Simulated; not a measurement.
# NBrAl2, r2SCAN: a self-consistent calculation at fixed positions

Program: an electronic-structure code (development build), plane waves with its own PAW datasets. The cell is a known structure type with other elements put in, then strained and with its atoms displaced. It was generated, and needn't be a real material.

## Input

Lengths are in Å, energies in eV and positions fractional. Keys for the starting density, mixing and convergence are left out.

```yaml
crystal:
  lattice:
    - [1.669342, 2.97979, 0.032148]
    - [-1.624129, 2.953686, -0.061412]
    - [0.152528, -2.008091, 5.951863]
  atoms:
    - { symbol: "N", position: [0.508892, 0.451638, 0.519832] }
    - { symbol: Br, position: [0.980572, 0.946262, 0.030383] }
    - { symbol: Al, position: [0.190274, 0.256928, 0.642266] }
    - { symbol: Al, position: [0.772147, 0.853154, 0.326154] }
kpoints:
  mp_grid: { grid: [6, 6, 3], shift: [0.5, 0.5, 0.5] }
magnetization:
  spin_polarized: false
scf:
  occupations: { method: fermi_dirac }
  lower_state_search: "off"
hamiltonian:
  pseudopotentials: { kind: paw }
  xc: r2scan
basis:
  ecutwfc: 500
```

## Result

- Free energy: -4258.1520 eV per cell, -1064.5380 eV per atom (its zero depends on the PAW datasets)
- Energy extrapolated to zero smearing: -4258.1285 eV per cell
- Valence electrons: 18
- k-points at the start of the run: 54
- Spin: not polarised

Electrons near each atom are the smooth valence density's integral over a sphere (radii in Å: N 1.02, Br 1.40, Al 1.40). The spheres may overlap, only waves up to 11 Å⁻¹ are summed, and the values aren't ionic charges.

| Atom | Electrons |
|---|---|
| N 1 | 4.99 |
| Br 2 | 6.30 |
| Al 3 | 2.51 |
| Al 4 | 2.64 |

Long-wave Fourier components of the smooth valence density, as its integral over the cell times exp(-iG·r), in electrons:

| h k l | d, Å | Re | Im |
|---|---|---|---|
| 0 0 1 | 5.935 | -1.21 | -0.69 |
| 0 0 2 | 2.967 | 5.61 | -1.91 |
| 1 1 -1 | 2.931 | -0.94 | 0.44 |
| 1 0 0 | 2.879 | -0.57 | 0.56 |
| 1 1 0 | 2.805 | 4.86 | 2.02 |
| 0 1 0 | 2.798 | -0.63 | -0.28 |
| 0 1 -1 | 2.765 | 4.46 | 2.86 |
| 1 0 -1 | 2.719 | 4.89 | 0.94 |
| 1 1 -2 | 2.481 | 3.89 | 2.78 |
| 1 0 1 | 2.479 | 4.85 | -0.67 |
| 0 1 1 | 2.347 | 4.22 | 0.72 |
| 0 1 -2 | 2.290 | -1.11 | -0.46 |
| 1 1 1 | 2.267 | -1.24 | 0.00 |
| 1 0 -2 | 2.199 | -1.42 | 0.15 |

This state isn't known to be the ground state.
